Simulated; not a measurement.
# PdRb2Cl6, PBEsol: a self-consistent calculation at fixed positions

Program: an electronic-structure code (development build), plane waves with its own PAW datasets. The cell is strained, with displaced atoms. It was generated, and needn't be a real material.

## Input

Lengths are in Å, energies in eV and positions fractional. Keys for the starting density, mixing and convergence are left out.

```yaml
crystal:
  lattice:
    - [-0.021705, 4.82219, 4.750124]
    - [4.910108, -0.035455, 4.763874]
    - [4.9857, 4.911532, -0.111047]
  atoms:
    - { symbol: Pd, position: [0.027995, 0.009768, 0.010443] }
    - { symbol: Rb, position: [0.239591, 0.256683, 0.271267] }
    - { symbol: Rb, position: [0.738762, 0.780723, 0.676253] }
    - { symbol: Cl, position: [0.772251, 0.234594, 0.191861] }
    - { symbol: Cl, position: [0.272373, 0.80507, 0.231081] }
    - { symbol: Cl, position: [0.262598, 0.746686, 0.736397] }
    - { symbol: Cl, position: [0.776585, 0.235014, 0.730513] }
    - { symbol: Cl, position: [0.250588, 0.209712, 0.768916] }
    - { symbol: Cl, position: [0.74229, 0.769717, 0.218188] }
kpoints:
  mp_grid: { grid: [3, 3, 3], shift: [0.5, 0.5, 0.5] }
magnetization:
  spin_polarized: false
scf:
  occupations: { method: cold, width: 0.0713 }
  lower_state_search: "off"
hamiltonian:
  pseudopotentials: { kind: paw }
  xc: pbesol
basis:
  ecutwfc: 420
```

## Result

- Free energy: -19714.0345 eV per cell, -2190.4483 eV per atom (its zero depends on the PAW datasets)
- Energy extrapolated to zero smearing: -19714.0345 eV per cell
- Valence electrons: 78
- k-points at the start of the run: 14
- Spin: not polarised

Electrons near each atom are the smooth valence density's integral over a sphere (radii in Å: Pd 1.40, Rb 1.40, Cl 1.28). The spheres may overlap, only waves up to 11 Å⁻¹ are summed, and the values aren't ionic charges.

| Atom | Electrons |
|---|---|
| Pd 1 | 17.79 |
| Rb 2 | 7.46 |
| Rb 3 | 7.46 |
| Cl 4 | 6.41 |
| Cl 5 | 6.19 |
| Cl 6 | 6.11 |
| Cl 7 | 6.10 |
| Cl 8 | 6.41 |
| Cl 9 | 6.13 |

Long-wave Fourier components of the smooth valence density, as the integral over the cell of the density times exp(-iG·r), in electrons:

| h k l | d, Å | Re | Im |
|---|---|---|---|
| 0 0 1 | 5.747 | 14.9 | -1.15 |
| 0 1 0 | 5.630 | 21.6 | -1.13 |
| 1 0 0 | 5.607 | 15.5 | -2.72 |
| 1 1 1 | 5.573 | 17.2 | -3.32 |
| 0 1 1 | 4.958 | 13.3 | -4.45 |
| 1 0 1 | 4.883 | 12.9 | -4.16 |
| 1 1 0 | 4.811 | 11.9 | -7.22 |
| 1 1 2 | 3.498 | 12.5 | -3.72 |
| 1 0 -1 | 3.487 | 13.8 | -1.67 |
| 0 1 -1 | 3.472 | 13.8 | -2.07 |
| 1 -1 0 | 3.461 | 13.9 | 1.65 |
| 1 2 1 | 3.419 | 12.6 | -10.0 |
| 2 1 1 | 3.384 | 12.5 | -2.35 |
| 0 1 2 | 3.010 | 12.8 | -2.47 |

This state isn't known to be the ground state.
